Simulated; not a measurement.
# B6O12Cd2Cs2, a composed functional: a self-consistent calculation at fixed positions

Program: an electronic-structure code (development build), plane waves with its own PAW datasets. The cell is disordered. It was generated, and needn't be a real material.

## Input

Lengths are in Å, energies in eV and positions fractional. Keys for the starting density, mixing and convergence are left out.

```yaml
crystal:
  lattice:
    - [8.253867, -0.416647, -1.116239]
    - [0.473936, 6.928106, 0.175607]
    - [-0.949919, -0.647561, 6.203765]
  atoms:
    - { symbol: B, position: [0.698641, 0.935372, 0.025915] }
    - { symbol: B, position: [0.413629, 0.897178, 0.90545] }
    - { symbol: B, position: [0.82932, 0.478188, 0.89155] }
    - { symbol: B, position: [0.601382, 0.984289, 0.307431] }
    - { symbol: B, position: [0.409061, 0.608061, 0.002704] }
    - { symbol: B, position: [0.808932, 0.803475, 0.454271] }
    - { symbol: O, position: [0.721227, 0.908486, 0.712194] }
    - { symbol: O, position: [0.977466, 0.747089, 0.895626] }
    - { symbol: O, position: [0.767254, 0.17673, 0.909725] }
    - { symbol: O, position: [0.517563, 0.155705, 0.053176] }
    - { symbol: O, position: [0.949718, 0.969218, 0.082751] }
    - { symbol: O, position: [0.863722, 0.697759, 0.137569] }
    - { symbol: Cd, position: [0.145463, 0.482851, 0.081514] }
    - { symbol: Cd, position: [0.215854, 0.843695, 0.508193] }
    - { symbol: O, position: [0.32026, 0.823325, 0.179138] }
    - { symbol: O, position: [0.637757, 0.668394, 0.866181] }
    - { symbol: O, position: [0.11391, 0.158282, 0.883844] }
    - { symbol: O, position: [0.631187, 0.473255, 0.058804] }
    - { symbol: O, position: [0.499584, 0.801329, 0.469963] }
    - { symbol: O, position: [0.180464, 0.588383, 0.736395] }
    - { symbol: Cs, position: [0.905353, 0.301424, 0.431355] }
    - { symbol: Cs, position: [0.435924, 0.311255, 0.582598] }
kpoints:
  mp_grid: { grid: [3, 3, 3], shift: [0.5, 0.5, 0.0] }
magnetization:
  spin_polarized: false
scf:
  occupations: { method: fermi_dirac }
  lower_state_search: "off"
hamiltonian:
  pseudopotentials: { kind: paw }
  xc:
    exchange: { pbe: { weight: 1.0, kappa: 0.644, mu: 0.2351 } }
    correlation: pbe
basis:
  ecutwfc: 420
```

## Result

- Free energy: -35582.3627 eV per cell, -1617.3801 eV per atom (its zero depends on the PAW datasets)
- Energy extrapolated to zero smearing: -35582.1356 eV per cell
- Valence electrons: 148
- k-points at the start of the run: 14
- Spin: not polarised

Electrons near each atom are the smooth valence density's integral over a sphere (radii in Å: B 1.15, O 0.95, Cd 1.40, Cs 1.40). The spheres may overlap, only waves up to 11 Å⁻¹ are summed, and the values aren't ionic charges.

| Atom | Electrons |
|---|---|
| B 1 | 2.14 |
| B 2 | 2.11 |
| B 3 | 2.04 |
| B 4 | 2.15 |
| B 5 | 2.06 |
| B 6 | 1.97 |
| O 7 | 5.28 |
| O 8 | 5.22 |
| O 9 | 5.29 |
| O 10 | 5.33 |
| O 11 | 5.22 |
| O 12 | 5.33 |
| Cd 13 | 18.53 |
| Cd 14 | 18.47 |
| O 15 | 5.33 |
| O 16 | 5.32 |
| O 17 | 5.24 |
| O 18 | 5.30 |
| O 19 | 5.28 |
| O 20 | 5.36 |
| Cs 21 | 6.69 |
| Cs 22 | 6.68 |

Long-wave Fourier components of the smooth valence density, as its integral over the cell times exp(-iG·r), in electrons:

| h k l | d, Å | Re | Im |
|---|---|---|---|
| 1 0 0 | 8.016 | 9.39 | -12.5 |
| 0 1 0 | 6.919 | -1.37 | 24.2 |
| 0 0 1 | 6.042 | 22.6 | 0.84 |
| 1 0 -1 | 5.627 | 15.3 | 16.2 |
| 1 -1 0 | 5.265 | -18.9 | 6.16 |
| 1 1 0 | 5.211 | 3.04 | 8.95 |
| 0 1 -1 | 4.762 | -19.3 | -14.0 |
| 1 1 -1 | 4.533 | -14.4 | 15.5 |
| 0 1 1 | 4.366 | -18.4 | -6.68 |
| 1 0 1 | 4.290 | 5.58 | 10.9 |
| 1 -1 -1 | 4.215 | 10.4 | 0.46 |
| 2 0 0 | 4.008 | -13.2 | -18.4 |
| 2 0 -1 | 3.866 | 0.95 | -7.07 |
| 1 -1 1 | 3.762 | 9.27 | 17.1 |

This state isn't known to be the ground state.
